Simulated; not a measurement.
# Si2Cr4O8, r2SCAN: a self-consistent calculation at fixed positions

Program: an electronic-structure code (development build), plane waves with its own PAW datasets. The cell is a known structure type with other elements put in, at an estimated volume. It was generated, and needn't be a real material.

## Input

Lengths are in Å, energies in eV and positions fractional. Keys for the starting density, mixing and convergence are left out.

```yaml
crystal:
  lattice:
    - [0.0, 5.49308654, 0.0]
    - [4.80048046, -2.74654376, 0.0]
    - [0.0, 0.0, -4.65240623]
  atoms:
    - { symbol: Si, position: [0.333, 0.666, 0.1013] }
    - { symbol: Si, position: [0.667, 0.334, 0.8987] }
    - { symbol: Cr, position: [0.0, 0.0, 0.0] }
    - { symbol: Cr, position: [0.5, 0.0, 0.5] }
    - { symbol: Cr, position: [0.5, 0.5, 0.5] }
    - { symbol: Cr, position: [0.0, 0.5, 0.5] }
    - { symbol: O, position: [0.8194, 0.6388, 0.778] }
    - { symbol: O, position: [0.1806, 0.3612, 0.222] }
    - { symbol: O, position: [0.3341, 0.6682, 0.7647] }
    - { symbol: O, position: [0.6659, 0.3318, 0.2353] }
    - { symbol: O, position: [0.3611, 0.1816, 0.7747] }
    - { symbol: O, position: [0.1795, 0.8184, 0.2253] }
    - { symbol: O, position: [0.6389, 0.8184, 0.2253] }
    - { symbol: O, position: [0.8205, 0.1816, 0.7747] }
kpoints:
  mp_grid: { grid: [4, 4, 4], shift: [0.0, 0.0, 0.0] }
magnetization:
  spin_polarized: false
scf:
  occupations: { method: fermi_dirac }
  lower_state_search: "off"
hamiltonian:
  pseudopotentials: { kind: paw }
  xc: r2scan
basis:
  ecutwfc: 500
```

## Result

- Free energy: -19358.9943 eV per cell, -1382.7853 eV per atom (its zero depends on the PAW datasets)
- Energy extrapolated to zero smearing: -19358.7361 eV per cell
- Valence electrons: 112
- k-points at the start of the run: 24
- Spin: not polarised

Electrons near each atom are the smooth valence density's integral over a sphere (radii in Å: Si 1.40, Cr 1.40, O 0.95). The spheres may overlap, only waves up to 11 Å⁻¹ are summed, and the values aren't ionic charges.

| Atom | Electrons |
|---|---|
| Si 1 | 8.83 |
| Si 2 | 8.83 |
| Cr 3 | 13.91 |
| Cr 4 | 14.45 |
| Cr 5 | 14.46 |
| Cr 6 | 14.46 |
| O 7 | 6.02 |
| O 8 | 6.02 |
| O 9 | 6.02 |
| O 10 | 6.02 |
| O 11 | 6.02 |
| O 12 | 6.02 |
| O 13 | 6.02 |
| O 14 | 6.02 |

Long-wave Fourier components of the smooth valence density, as its integral over the cell times exp(-iG·r), in electrons:

| h k l | d, Å | Re | Im |
|---|---|---|---|
| 0 1 0 | 4.801 | -5.54 | 0.00 |
| 1 0 0 | 4.768 | -5.42 | 0.00 |
| 1 -1 0 | 4.768 | -5.42 | 0.00 |
| 0 0 1 | 4.652 | -13.7 | 0.00 |
| 0 1 1 | 3.341 | 21.8 | 0.00 |
| 0 1 -1 | 3.341 | 15.7 | 0.00 |
| 1 0 1 | 3.330 | 15.9 | 0.00 |
| 1 0 -1 | 3.330 | 21.9 | 0.00 |
| 1 -1 1 | 3.330 | 21.9 | 0.00 |
| 1 -1 -1 | 3.330 | 15.9 | 0.00 |
| 1 1 0 | 2.765 | 2.15 | 0.00 |
| 1 -2 0 | 2.765 | 2.15 | 0.00 |
| 2 -1 0 | 2.747 | 2.07 | 0.00 |
| 0 2 0 | 2.400 | 16.2 | 0.00 |

This state isn't known to be the ground state.
